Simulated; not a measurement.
# Al3Si2Tb2, r2SCAN +U: a self-consistent calculation at fixed positions

Program: an electronic-structure code (development build), plane waves with its own PAW datasets. The cell matches entry 1526742 of the Crystallography Open Database, at 1.015 times its volume per atom.

## Input

Lengths are in Å, energies in eV and positions fractional. Keys for the starting density, mixing and convergence are left out.

```yaml
crystal:
  lattice:
    - [5.12385483, 2.03255789, 0.0]
    - [5.12385483, -2.03255789, 0.0]
    - [1.28080794, 0.0, -6.52232501]
  atoms:
    - { symbol: Al, position: [0.0, 0.0, 0.0] }
    - { symbol: Al, position: [0.306, 0.306, 0.8662] }
    - { symbol: Al, position: [0.694, 0.694, 0.1338] }
    - { symbol: Si, position: [0.0931, 0.0931, 0.3596] }
    - { symbol: Si, position: [0.9069, 0.9069, 0.6404] }
    - { symbol: Tb, position: [0.61976, 0.61976, 0.67775], spin: 6.0 }
    - { symbol: Tb, position: [0.38024, 0.38024, 0.32225], spin: -6.0 }
kpoints:
  mp_grid: { grid: [5, 5, 3], shift: [0.5, 0.5, 0.5] }
magnetization:
  spin_polarized: true
scf:
  occupations: { method: gaussian, width: 0.0216 }
hamiltonian:
  pseudopotentials: { kind: paw }
  xc: r2scan
  hubbard:
    projectors: all-electron-ortho-atomic
    sites: [{ species: Tb, l: f, u_eff: 7.43 }]
basis:
  ecutwfc: 500
```

## Result

- Free energy: -22816.7650 eV per cell, -3259.5379 eV per atom (its zero depends on the PAW datasets)
- Energy extrapolated to zero smearing: -22816.7644 eV per cell
- Valence electrons: 55
- k-points at the start of the run: 24
- Spin: collinear
- Total spin moment of the cell: about 0.0 μB

Electrons near each atom are the smooth valence density's integral over a sphere (radii in Å: Al 1.40, Si 1.40, Tb 1.40). The spheres may overlap, only waves up to 11 Å⁻¹ are summed, and the values aren't ionic charges. The spin moments are the program's own, from other spheres that don't overlap.

| Atom | Electrons | Spin moment, μB |
|---|---|---|
| Al 1 | 2.03 | 0.00 |
| Al 2 | 2.07 | 0.00 |
| Al 3 | 2.07 | 0.00 |
| Si 4 | 3.51 | 0.00 |
| Si 5 | 3.51 | 0.00 |
| Tb 6 | 16.80 | 6.13 |
| Tb 7 | 16.80 | -6.13 |

Long-wave Fourier components of the smooth valence density, as its integral over the cell times exp(-iG·r), in electrons:

| h k l | d, Å | Re | Im |
|---|---|---|---|
| 0 0 1 | 6.522 | -13.5 | 0.00 |
| 1 1 0 | 5.028 | 3.13 | 0.00 |
| 1 1 1 | 4.415 | 19.6 | 0.00 |
| 0 1 0 | 3.769 | -16.2 | 0.00 |
| 1 0 0 | 3.769 | -16.2 | 0.00 |
| 1 1 -1 | 3.656 | -21.9 | 0.00 |
| 0 1 1 | 3.370 | -8.70 | 0.00 |
| 1 0 1 | 3.370 | -8.70 | 0.00 |
| 0 0 2 | 3.261 | -15.0 | 0.00 |
| 0 1 -1 | 3.166 | 21.5 | 0.00 |
| 1 0 -1 | 3.166 | 21.5 | 0.00 |
| 1 1 2 | 3.014 | -17.2 | 0.00 |
| 1 2 0 | 2.586 | 12.9 | 0.00 |
| 2 1 0 | 2.586 | 12.9 | 0.00 |

This state isn't known to be the ground state. An open f shell has many self-consistent states, and a run often ends in a higher one.
